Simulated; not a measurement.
# K2Zn2Sb2, r2SCAN: a self-consistent calculation at fixed positions

Program: an electronic-structure code (development build), plane waves with its own PAW datasets. The cell is a known structure type with other elements put in, at an estimated volume, with no exact symmetry. It was generated, and needn't be a real material.

## Input

Lengths are in Å, energies in eV and positions fractional. Keys for the starting density, mixing and convergence are left out.

```yaml
crystal:
  lattice:
    - [4.54618088, 0.01426192, 0.03786499]
    - [-2.26073925, 3.76218414, -0.13565155]
    - [0.09161072, -0.32607479, 10.61131828]
  atoms:
    - { symbol: K, position: [0.964656, 0.024525, 0.008931] }
    - { symbol: K, position: [0.999807, 0.072811, 0.496954] }
    - { symbol: Zn, position: [0.31283, 0.628688, 0.760732] }
    - { symbol: Zn, position: [0.71988, 0.391324, 0.227823] }
    - { symbol: Sb, position: [0.269692, 0.694117, 0.24976] }
    - { symbol: Sb, position: [0.7182, 0.35829, 0.746615] }
kpoints:
  mp_grid: { grid: [5, 5, 2], shift: [0.5, 0.0, 0.5] }
magnetization:
  spin_polarized: false
scf:
  occupations: { method: fermi_dirac }
  lower_state_search: "off"
hamiltonian:
  pseudopotentials: { kind: paw }
  xc: r2scan
basis:
  ecutwfc: 500
```

## Result

- Free energy: -22736.0369 eV per cell, -3789.3395 eV per atom (its zero depends on the PAW datasets)
- Energy extrapolated to zero smearing: -22736.0336 eV per cell
- Valence electrons: 72
- k-points at the start of the run: 25
- Spin: not polarised

Electrons near each atom are the smooth valence density's integral over a sphere (radii in Å: K 1.40, Zn 1.40, Sb 1.40). The spheres may overlap, only waves up to 11 Å⁻¹ are summed, and the values aren't ionic charges.

| Atom | Electrons |
|---|---|
| K 1 | 7.85 |
| K 2 | 7.83 |
| Zn 3 | 11.36 |
| Zn 4 | 11.52 |
| Sb 5 | 13.40 |
| Sb 6 | 13.29 |

Long-wave Fourier components of the smooth valence density, as the integral over the cell of the density times exp(-iG·r), in electrons:

| h k l | d, Å | Re | Im |
|---|---|---|---|
| 0 0 1 | 10.595 | 2.10 | -0.53 |
| 0 0 2 | 5.298 | -31.3 | -2.58 |
| 1 0 0 | 3.904 | 3.24 | 1.78 |
| 1 -1 0 | 3.879 | -13.6 | 1.89 |
| 0 1 0 | 3.764 | -12.7 | -0.98 |
| 1 -1 1 | 3.698 | -4.14 | 2.01 |
| 1 0 -1 | 3.683 | 2.36 | 4.84 |
| 1 0 1 | 3.643 | -3.45 | -1.32 |
| 0 1 -1 | 3.618 | -5.94 | 4.12 |
| 1 -1 -1 | 3.589 | 3.15 | -3.60 |
| 0 0 3 | 3.532 | -5.04 | -1.86 |
| 0 1 1 | 3.480 | 4.12 | -1.06 |
| 1 -1 2 | 3.201 | 28.1 | 7.27 |
| 1 0 -2 | 3.169 | 14.4 | 1.35 |

This state isn't known to be the ground state.
